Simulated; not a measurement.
# B2LaAg3, r2SCAN: a self-consistent calculation at fixed positions

Program: an electronic-structure code (development build), plane waves with its own PAW datasets. The cell is a known structure type with other elements put in, at an estimated volume. It was generated, and needn't be a real material.

## Input

Lengths are in Å, energies in eV and positions fractional. Keys for the starting density, mixing and convergence are left out.

```yaml
crystal:
  lattice:
    - [2.668501, 4.621978, 0.0]
    - [-2.668501, 4.621978, 0.0]
    - [0.0, 0.0, 4.335775]
  atoms:
    - { symbol: B, position: [0.3333, 0.3334, 0.0] }
    - { symbol: B, position: [0.6666, 0.6667, 0.0] }
    - { symbol: La, position: [0.0, 0.0, 0.0] }
    - { symbol: Ag, position: [0.5, 0.5, 0.5] }
    - { symbol: Ag, position: [0.5, 0.0, 0.5] }
    - { symbol: Ag, position: [0.0, 0.5, 0.5] }
kpoints:
  mp_grid: { grid: [4, 4, 4], shift: [0.0, 0.0, 0.5] }
magnetization:
  spin_polarized: false
scf:
  occupations: { method: fermi_dirac }
  lower_state_search: "off"
hamiltonian:
  pseudopotentials: { kind: paw }
  xc: r2scan
basis:
  ecutwfc: 500
```

## Result

- Free energy: -29385.7654 eV per cell, -4897.6276 eV per atom (its zero depends on the PAW datasets)
- Energy extrapolated to zero smearing: -29385.7090 eV per cell
- Valence electrons: 74
- k-points at the start of the run: 14
- Spin: not polarised

Electrons near each atom are the smooth valence density's integral over a sphere (radii in Å: B 1.15, La 1.40, Ag 1.40). The spheres may overlap, only waves up to 11 Å⁻¹ are summed, and the values aren't ionic charges.

| Atom | Electrons |
|---|---|
| B 1 | 2.24 |
| B 2 | 2.24 |
| La 3 | 8.12 |
| Ag 4 | 18.23 |
| Ag 5 | 18.23 |
| Ag 6 | 18.23 |

Long-wave Fourier components of the smooth valence density, as its integral over the cell times exp(-iG·r), in electrons:

| h k l | d, Å | Re | Im |
|---|---|---|---|
| 0 1 0 | 4.622 | -11.2 | 0.00 |
| 1 0 0 | 4.622 | -11.2 | 0.00 |
| 1 1 0 | 4.622 | -11.2 | 0.00 |
| 0 0 1 | 4.336 | -35.8 | 0.00 |
| 0 1 1 | 3.162 | 16.0 | 0.00 |
| 0 1 -1 | 3.162 | 16.0 | 0.00 |
| 1 0 1 | 3.162 | 16.0 | 0.00 |
| 1 0 -1 | 3.162 | 16.0 | 0.00 |
| 1 1 1 | 3.162 | 16.0 | 0.00 |
| 1 1 -1 | 3.162 | 16.0 | 0.00 |
| 1 -1 0 | 2.668 | -6.40 | 0.00 |
| 1 2 0 | 2.668 | -6.40 | 0.00 |
| 2 1 0 | 2.668 | -6.40 | 0.00 |
| 0 2 0 | 2.311 | 31.6 | 0.00 |

This state isn't known to be the ground state.
